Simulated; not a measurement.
# CePd3B, a composed functional: a self-consistent calculation at fixed positions

Program: an electronic-structure code (development build), plane waves with its own PAW datasets. The cell is a slab in vacuum. It was generated, and needn't be a real material.

## Input

Lengths are in Å, energies in eV and positions fractional. Keys for the starting density, mixing and convergence are left out.

```yaml
crystal:
  lattice:
    - [4.269956, 0.0, 0.0]
    - [-0.055972, -6.083232, 0.0]
    - [0.0, 0.0, 13.596594]
  atoms:
    - { symbol: Ce, position: [0.985227, 0.109803, 0.062127] }
    - { symbol: Pd, position: [0.001242, 0.62173, 0.050698] }
    - { symbol: Pd, position: [0.48564, 0.876145, 0.169001] }
    - { symbol: Pd, position: [0.500742, 0.365465, 0.170455] }
    - { symbol: B, position: [0.501108, 0.623605, 0.060219] }
kpoints:
  mp_grid: { grid: [4, 3, 1], shift: [0.0, 0.5, 0.0] }
magnetization:
  spin_polarized: false
scf:
  occupations: { method: gaussian, width: 0.0355 }
  lower_state_search: standard
hamiltonian:
  pseudopotentials: { kind: paw }
  xc: { exchange: r2scan, correlation: pbe }
basis:
  ecutwfc: 500
```

## Result

- Free energy: -27698.3840 eV per cell, -5539.6768 eV per atom (its zero depends on the PAW datasets)
- Energy extrapolated to zero smearing: -27698.3774 eV per cell
- Valence electrons: 69
- k-points at the start of the run: 7
- Spin: not polarised

Electrons near each atom are the smooth valence density's integral over a sphere (radii in Å: Ce 1.40, Pd 1.40, B 1.15). The spheres may overlap, only waves up to 11 Å⁻¹ are summed, and the values aren't ionic charges.

| Atom | Electrons |
|---|---|
| Ce 1 | 9.24 |
| Pd 2 | 17.38 |
| Pd 3 | 17.25 |
| Pd 4 | 17.20 |
| B 5 | 2.72 |

Long-wave Fourier components of the smooth valence density, as its integral over the cell times exp(-iG·r), in electrons:

| h k l | d, Å | Re | Im |
|---|---|---|---|
| 0 0 1 | 13.597 | 46.8 | -41.7 |
| 0 0 2 | 6.798 | 4.37 | -46.3 |
| 0 1 0 | 6.083 | -5.75 | 6.51 |
| 0 1 1 | 5.553 | -4.79 | 7.59 |
| 0 1 -1 | 5.553 | -7.02 | 5.84 |
| 0 1 2 | 4.533 | -2.84 | 8.95 |
| 0 1 -2 | 4.533 | -8.97 | 4.20 |
| 0 0 3 | 4.532 | -17.3 | -19.4 |
| 1 0 0 | 4.270 | -9.28 | -0.67 |
| 1 0 1 | 4.074 | 3.26 | 18.1 |
| 1 0 -1 | 4.074 | 4.93 | -18.3 |
| 0 1 3 | 3.634 | 0.20 | 9.29 |
| 0 1 -3 | 3.634 | -10.2 | 0.81 |
| 1 0 2 | 3.616 | 26.8 | 12.5 |

This state isn't known to be the ground state.
